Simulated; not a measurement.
# Sr2FeC2O6, r2SCAN: a self-consistent calculation at fixed positions

Program: an electronic-structure code (development build), plane waves with its own PAW datasets. The cell is a known structure type with other elements put in, then strained and with its atoms displaced. It was generated, and needn't be a real material.

## Input

Lengths are in Å, energies in eV and positions fractional. Keys for the starting density, mixing and convergence are left out.

```yaml
crystal:
  lattice:
    - [5.013187, 0.001421, 0.007925]
    - [-2.505363, 4.350097, 0.004199]
    - [-2.497413, 1.459984, 5.539452]
  atoms:
    - { symbol: Sr, position: [0.199348, 0.796051, 0.587782] }
    - { symbol: Sr, position: [0.793073, 0.188255, 0.413689] }
    - { symbol: Fe, position: [0.009234, 0.992215, 0.004576] }
    - { symbol: C, position: [0.412256, 0.589589, 0.228975] }
    - { symbol: C, position: [0.582736, 0.410519, 0.768316] }
    - { symbol: O, position: [0.710865, 0.68158, 0.242258] }
    - { symbol: O, position: [0.325151, 0.798574, 0.228494] }
    - { symbol: O, position: [0.199047, 0.291031, 0.230594] }
    - { symbol: O, position: [0.296951, 0.319823, 0.778328] }
    - { symbol: O, position: [0.682295, 0.191751, 0.786215] }
    - { symbol: O, position: [0.789423, 0.693624, 0.763527] }
kpoints:
  mp_grid: { grid: [4, 4, 3], shift: [0.0, 0.0, 0.0] }
magnetization:
  spin_polarized: false
scf:
  occupations: { method: fermi_dirac, width: 0.0673 }
  lower_state_search: "off"
hamiltonian:
  pseudopotentials: { kind: paw }
  xc: r2scan
basis:
  ecutwfc: 500
```

## Result

- Free energy: -15510.7442 eV per cell, -1410.0677 eV per atom (its zero depends on the PAW datasets)
- Energy extrapolated to zero smearing: -15510.7252 eV per cell
- Valence electrons: 80
- k-points at the start of the run: 26
- Spin: not polarised

Electrons near each atom are the smooth valence density's integral over a sphere (radii in Å: Sr 1.40, Fe 1.40, C 1.06, O 0.95). The spheres may overlap, only waves up to 11 Å⁻¹ are summed, and the values aren't ionic charges.

| Atom | Electrons |
|---|---|
| Sr 1 | 8.21 |
| Sr 2 | 8.19 |
| Fe 3 | 15.93 |
| C 4 | 5.66 |
| C 5 | 5.81 |
| O 6 | 6.01 |
| O 7 | 6.01 |
| O 8 | 5.96 |
| O 9 | 6.04 |
| O 10 | 5.93 |
| O 11 | 6.05 |

Long-wave Fourier components of the smooth valence density, as its integral over the cell times exp(-iG·r), in electrons:

| h k l | d, Å | Re | Im |
|---|---|---|---|
| 0 0 1 | 5.541 | 6.62 | -0.50 |
| 1 0 0 | 4.208 | 7.87 | -0.49 |
| 0 1 0 | 4.205 | 8.80 | 0.85 |
| 1 -1 -1 | 4.201 | 8.52 | -0.81 |
| 0 1 1 | 3.861 | 14.7 | -1.54 |
| 1 -1 0 | 3.850 | 14.0 | -0.84 |
| 1 0 -1 | 3.843 | 14.3 | -0.66 |
| 1 0 1 | 3.010 | 2.72 | -1.66 |
| 1 -1 -2 | 3.001 | 1.74 | -0.78 |
| 0 1 -1 | 2.999 | 2.83 | 0.18 |
| 0 0 2 | 2.770 | -13.2 | 0.77 |
| 0 1 2 | 2.646 | 27.7 | -0.31 |
| 1 -1 1 | 2.641 | 25.8 | -1.45 |
| 1 0 -2 | 2.634 | 27.2 | 0.66 |

This state isn't known to be the ground state.
